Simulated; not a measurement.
# Al2S2O4Br6, a composed functional: a self-consistent calculation at fixed positions

Program: an electronic-structure code (development build), plane waves with its own PAW datasets. The cell is a known structure type with other elements put in, at an estimated volume. It was generated, and needn't be a real material.

## Input

Lengths are in Å, energies in eV and positions fractional. Keys for the starting density, mixing and convergence are left out.

```yaml
crystal:
  lattice:
    - [6.393257, 0.0, 0.0]
    - [-2.504074, 7.170159, 0.0]
    - [-2.309166, -1.433183, 7.604173]
  atoms:
    - { symbol: Al, position: [0.29391, 0.80173, 0.15625] }
    - { symbol: Al, position: [0.70609, 0.19827, 0.84375] }
    - { symbol: S, position: [0.38633, 0.75372, 0.77283] }
    - { symbol: S, position: [0.61367, 0.24628, 0.22717] }
    - { symbol: O, position: [0.382, 0.7677, 0.9637] }
    - { symbol: O, position: [0.618, 0.2323, 0.0363] }
    - { symbol: O, position: [0.5814, 0.9379, 0.7692] }
    - { symbol: O, position: [0.4186, 0.0621, 0.2308] }
    - { symbol: Br, position: [0.46215, 0.67201, 0.35508] }
    - { symbol: Br, position: [0.53785, 0.32799, 0.64492] }
    - { symbol: Br, position: [0.91884, 0.71687, 0.08914] }
    - { symbol: Br, position: [0.08116, 0.28313, 0.91086] }
    - { symbol: Br, position: [0.07711, 0.79712, 0.63785] }
    - { symbol: Br, position: [0.92289, 0.20288, 0.36215] }
kpoints:
  mp_grid: { grid: [3, 3, 3], shift: [0.0, 0.0, 0.0] }
magnetization:
  spin_polarized: false
scf:
  occupations: { method: fermi_dirac }
  lower_state_search: "off"
hamiltonian:
  pseudopotentials: { kind: paw }
  xc: { exchange: r2scan, correlation: pbe }
basis:
  ecutwfc: 500
```

## Result

- Free energy: -21928.3019 eV per cell, -1566.3073 eV per atom (its zero depends on the PAW datasets)
- Energy extrapolated to zero smearing: -21928.3019 eV per cell
- Valence electrons: 84
- k-points at the start of the run: 14
- Spin: not polarised

Electrons near each atom are the smooth valence density's integral over a sphere (radii in Å: Al 1.40, S 1.32, O 0.95, Br 1.40). The spheres may overlap, only waves up to 11 Å⁻¹ are summed, and the values aren't ionic charges.

| Atom | Electrons |
|---|---|
| Al 1 | 3.23 |
| Al 2 | 3.23 |
| S 3 | 7.08 |
| S 4 | 7.08 |
| O 5 | 5.96 |
| O 6 | 5.96 |
| O 7 | 5.95 |
| O 8 | 5.95 |
| Br 9 | 6.25 |
| Br 10 | 6.25 |
| Br 11 | 6.25 |
| Br 12 | 6.25 |
| Br 13 | 6.23 |
| Br 14 | 6.23 |

Long-wave Fourier components of the smooth valence density, as its integral over the cell times exp(-iG·r), in electrons:

| h k l | d, Å | Re | Im |
|---|---|---|---|
| 0 0 1 | 7.604 | 11.5 | 0.00 |
| 0 1 0 | 7.046 | 8.62 | 0.00 |
| 0 1 -1 | 5.724 | 9.48 | 0.00 |
| 1 0 0 | 5.699 | -16.9 | 0.00 |
| 1 -1 0 | 5.534 | -20.4 | 0.00 |
| 1 0 -1 | 5.515 | -5.92 | 0.00 |
| 1 -1 -1 | 4.899 | -2.69 | 0.00 |
| 0 1 1 | 4.748 | -4.93 | 0.00 |
| 1 -1 1 | 4.144 | -14.1 | 0.00 |
| 1 0 1 | 3.975 | 0.42 | 0.00 |
| 1 1 -1 | 3.941 | -4.58 | 0.00 |
| 0 0 2 | 3.802 | -7.63 | 0.00 |
| 1 1 0 | 3.801 | 7.30 | 0.00 |
| 1 0 -2 | 3.792 | 7.54 | 0.00 |

This state isn't known to be the ground state.
